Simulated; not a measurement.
# Co4P2, PBE: a self-consistent calculation at fixed positions

Program: an electronic-structure code (development build), plane waves with its own PAW datasets. The cell is a known structure type with other elements put in, then strained and with its atoms displaced. It was generated, and needn't be a real material.

## Input

Lengths are in Å, energies in eV and positions fractional. Keys for the starting density, mixing and convergence are left out.

```yaml
crystal:
  lattice:
    - [3.101469, 0.006606, 0.001667]
    - [0.010662, 4.946024, 0.0092]
    - [0.002538, 0.008678, 4.719447]
  atoms:
    - { symbol: Co, position: [0.045558, 0.365412, 0.249059] }
    - { symbol: Co, position: [0.478855, 0.177963, 0.776057] }
    - { symbol: Co, position: [0.991638, 0.696856, 0.739451] }
    - { symbol: Co, position: [0.532459, 0.806753, 0.236964] }
    - { symbol: P, position: [0.00862, 0.011963, 0.989118] }
    - { symbol: P, position: [0.502496, 0.483792, 0.498283] }
kpoints:
  mp_grid: { grid: [6, 4, 4], shift: [0.5, 0.5, 0.0] }
magnetization:
  spin_polarized: false
scf:
  occupations: { method: fermi_dirac }
  lower_state_search: "off"
hamiltonian:
  pseudopotentials: { kind: paw }
  xc: pbe
basis:
  ecutwfc: 420
```

## Result

- Free energy: -22015.2050 eV per cell, -3669.2008 eV per atom (its zero depends on the PAW datasets)
- Energy extrapolated to zero smearing: -22015.1217 eV per cell
- Valence electrons: 78
- k-points at the start of the run: 48
- Spin: not polarised

Electrons near each atom are the smooth valence density's integral over a sphere (radii in Å: Co 1.39, P 1.39). The spheres may overlap, only waves up to 11 Å⁻¹ are summed, and the values aren't ionic charges.

| Atom | Electrons |
|---|---|
| Co 1 | 17.41 |
| Co 2 | 17.56 |
| Co 3 | 17.20 |
| Co 4 | 17.20 |
| P 5 | 6.41 |
| P 6 | 6.49 |

Long-wave Fourier components of the smooth valence density, as its integral over the cell times exp(-iG·r), in electrons:

| h k l | d, Å | Re | Im |
|---|---|---|---|
| 0 1 0 | 4.946 | -3.08 | 2.93 |
| 0 0 1 | 4.719 | 2.74 | 0.01 |
| 0 1 1 | 3.421 | 7.84 | 4.11 |
| 0 1 -1 | 3.408 | 4.30 | -7.62 |
| 1 0 0 | 3.101 | -0.17 | -2.16 |
| 1 1 0 | 2.633 | -24.5 | 4.46 |
| 1 -1 0 | 2.623 | -11.0 | -0.32 |
| 1 0 1 | 2.593 | -1.10 | 0.32 |
| 1 0 -1 | 2.591 | -1.06 | -0.70 |
| 0 2 0 | 2.473 | -23.6 | 2.76 |
| 0 0 2 | 2.360 | -41.0 | 0.44 |
| 1 1 1 | 2.302 | -34.6 | 4.81 |
| 1 1 -1 | 2.296 | 32.1 | -5.07 |
| 1 -1 -1 | 2.293 | -41.0 | 0.07 |

This state isn't known to be the ground state.
